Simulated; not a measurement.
# Sr3Zn4Li4, PBE: a self-consistent calculation at fixed positions

Program: an electronic-structure code (development build), plane waves with its own PAW datasets. The cell is a known structure type with other elements put in, then strained and with its atoms displaced. It was generated, and needn't be a real material.

## Input

Lengths are in Å, energies in eV and positions fractional. Keys for the starting density, mixing and convergence are left out.

```yaml
crystal:
  lattice:
    - [0.023118, 4.504276, -0.029453]
    - [-0.018475, -0.045266, 6.900551]
    - [7.283207, 2.312291, -3.484512]
  atoms:
    - { symbol: Sr, position: [0.511815, 0.994565, 0.0065] }
    - { symbol: Zn, position: [0.007574, 0.294852, 0.032959] }
    - { symbol: Zn, position: [0.087458, 0.667013, 0.001085] }
    - { symbol: Zn, position: [0.350692, 0.211844, 0.391258] }
    - { symbol: Zn, position: [0.729125, 0.796494, 0.582052] }
    - { symbol: Sr, position: [0.354878, 0.579954, 0.268369] }
    - { symbol: Sr, position: [0.594808, 0.379051, 0.740678] }
    - { symbol: Li, position: [0.822272, 0.37979, 0.366132] }
    - { symbol: Li, position: [0.262491, 0.999323, 0.680785] }
    - { symbol: Li, position: [0.784311, 0.017503, 0.383745] }
    - { symbol: Li, position: [0.219097, 0.662594, 0.627852] }
kpoints:
  mp_grid: { grid: [4, 3, 3], shift: [0.0, 0.5, 0.5] }
magnetization:
  spin_polarized: false
scf:
  occupations: { method: fermi_dirac }
  lower_state_search: "off"
hamiltonian:
  pseudopotentials: { kind: paw }
  xc: pbe
basis:
  ecutwfc: 420
```

## Result

- Free energy: -24725.9469 eV per cell, -2247.8134 eV per atom (its zero depends on the PAW datasets)
- Energy extrapolated to zero smearing: -24725.8298 eV per cell
- Valence electrons: 90
- k-points at the start of the run: 19
- Spin: not polarised

Electrons near each atom are the smooth valence density's integral over a sphere (radii in Å: Sr 1.40, Zn 1.40, Li 1.40). The spheres may overlap, only waves up to 11 Å⁻¹ are summed, and the values aren't ionic charges.

| Atom | Electrons |
|---|---|
| Sr 1 | 8.14 |
| Zn 2 | 11.27 |
| Zn 3 | 11.20 |
| Zn 4 | 11.25 |
| Zn 5 | 11.29 |
| Sr 6 | 8.16 |
| Sr 7 | 8.13 |
| Li 8 | 3.04 |
| Li 9 | 2.91 |
| Li 10 | 2.81 |
| Li 11 | 2.92 |

Long-wave Fourier components of the smooth valence density, as its integral over the cell times exp(-iG·r), in electrons:

| h k l | d, Å | Re | Im |
|---|---|---|---|
| 0 0 1 | 7.262 | 3.89 | -3.68 |
| 0 1 -1 | 6.245 | 2.96 | -4.20 |
| 0 1 0 | 6.220 | -5.59 | -2.38 |
| 1 0 1 | 4.314 | 4.80 | -8.82 |
| 1 0 0 | 4.289 | -2.88 | -5.09 |
| 0 1 -2 | 3.973 | -6.65 | 4.51 |
| 0 1 1 | 3.953 | -13.3 | 0.59 |
| 1 -1 1 | 3.794 | -17.0 | 7.60 |
| 1 1 0 | 3.749 | -12.8 | 8.38 |
| 0 0 2 | 3.631 | 17.6 | -2.07 |
| 0 2 -1 | 3.450 | 15.5 | -3.39 |
| 1 -1 2 | 3.379 | -1.52 | 6.74 |
| 1 -1 0 | 3.347 | -3.06 | 1.85 |
| 1 1 1 | 3.339 | 5.32 | -1.44 |

This state isn't known to be the ground state.
